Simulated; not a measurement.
# SnMnF6, PBE with spin-orbit coupling: a self-consistent calculation at fixed positions

Program: an electronic-structure code (development build), plane waves with its own PAW datasets. The cell matches entry 1537431 of the Crystallography Open Database, at 1.002 times its volume per atom.

## Input

Lengths are in Å, energies in eV and positions fractional. Keys for the starting density, mixing and convergence are left out.

```yaml
crystal:
  lattice:
    - [2.70715389, 1.56297355, 4.715752]
    - [-2.70715389, 1.56297355, 4.715752]
    - [0.0, -3.1259471, 4.715752]
  atoms:
    - { symbol: Sn, position: [0.0, 0.0, 0.0] }
    - { symbol: Mn, position: [0.5, 0.5, 0.5], spin: 4.5, spin_axis: [0.89266, 0.3167, -0.32071] }
    - { symbol: F, position: [0.421, 0.809, 0.019] }
    - { symbol: F, position: [0.019, 0.421, 0.809] }
    - { symbol: F, position: [0.809, 0.019, 0.421] }
    - { symbol: F, position: [0.579, 0.191, 0.981] }
    - { symbol: F, position: [0.981, 0.579, 0.191] }
    - { symbol: F, position: [0.191, 0.981, 0.579] }
kpoints:
  mp_grid: { grid: [4, 4, 4], shift: [0.5, 0.5, 0.5] }
magnetization:
  noncollinear: true
  spin_orbit: true
scf:
  occupations: { method: fermi_dirac }
hamiltonian:
  pseudopotentials: { kind: paw_fr }
  xc: pbe
basis:
  ecutwfc: 420
```

## Result

- Free energy: -14776.5914 eV per cell, -1847.0739 eV per atom (its zero depends on the PAW datasets)
- Energy extrapolated to zero smearing: -14776.5914 eV per cell
- Valence electrons: 71
- k-points at the start of the run: 32
- Spin: spinor wavefunctions
- Total spin moment of the cell: about (4.5, 1.6, -1.6) μB

Electrons near each atom are the smooth valence density's integral over a sphere (radii in Å: Sn 1.40, Mn 1.40, F 0.96). The spheres may overlap, only waves up to 11 Å⁻¹ are summed, and the values aren't ionic charges. The spin moments are the program's own, under a smooth weight round each atom that overlaps its neighbours', so an atom can show some of a neighbour's spin and they needn't add up to the total.

| Atom | Electrons | Spin moment (x, y, z), μB |
|---|---|---|
| Sn 1 | 12.45 | 0.01, 0.00, 0.00 |
| Mn 2 | 13.33 | 3.90, 1.38, -1.40 |
| F 3 | 6.67 | 0.04, 0.01, -0.01 |
| F 4 | 6.67 | 0.04, 0.01, -0.01 |
| F 5 | 6.67 | 0.04, 0.01, -0.01 |
| F 6 | 6.67 | 0.04, 0.01, -0.01 |
| F 7 | 6.67 | 0.04, 0.01, -0.01 |
| F 8 | 6.67 | 0.04, 0.01, -0.01 |

Long-wave Fourier components of the smooth valence density, as its integral over the cell times exp(-iG·r), in electrons:

| h k l | d, Å | Re | Im |
|---|---|---|---|
| 1 1 1 | 4.716 | -1.53 | 0.00 |
| 0 1 0 | 4.451 | 4.21 | 0.00 |
| 1 0 0 | 4.451 | 4.21 | 0.00 |
| 0 0 1 | 4.451 | 4.21 | 0.00 |
| 0 1 1 | 3.908 | 16.9 | 0.00 |
| 1 0 1 | 3.908 | 16.9 | 0.00 |
| 1 1 0 | 3.908 | 16.9 | 0.00 |
| 1 2 1 | 2.824 | 21.1 | 0.00 |
| 2 1 1 | 2.824 | 21.1 | 0.00 |
| 1 1 2 | 2.824 | 21.1 | 0.00 |
| 1 -1 0 | 2.707 | 3.29 | 0.00 |
| 0 1 -1 | 2.707 | 3.29 | 0.00 |
| 1 0 -1 | 2.707 | 3.29 | 0.00 |
| 1 2 2 | 2.423 | -6.99 | 0.00 |

This state isn't known to be the ground state.
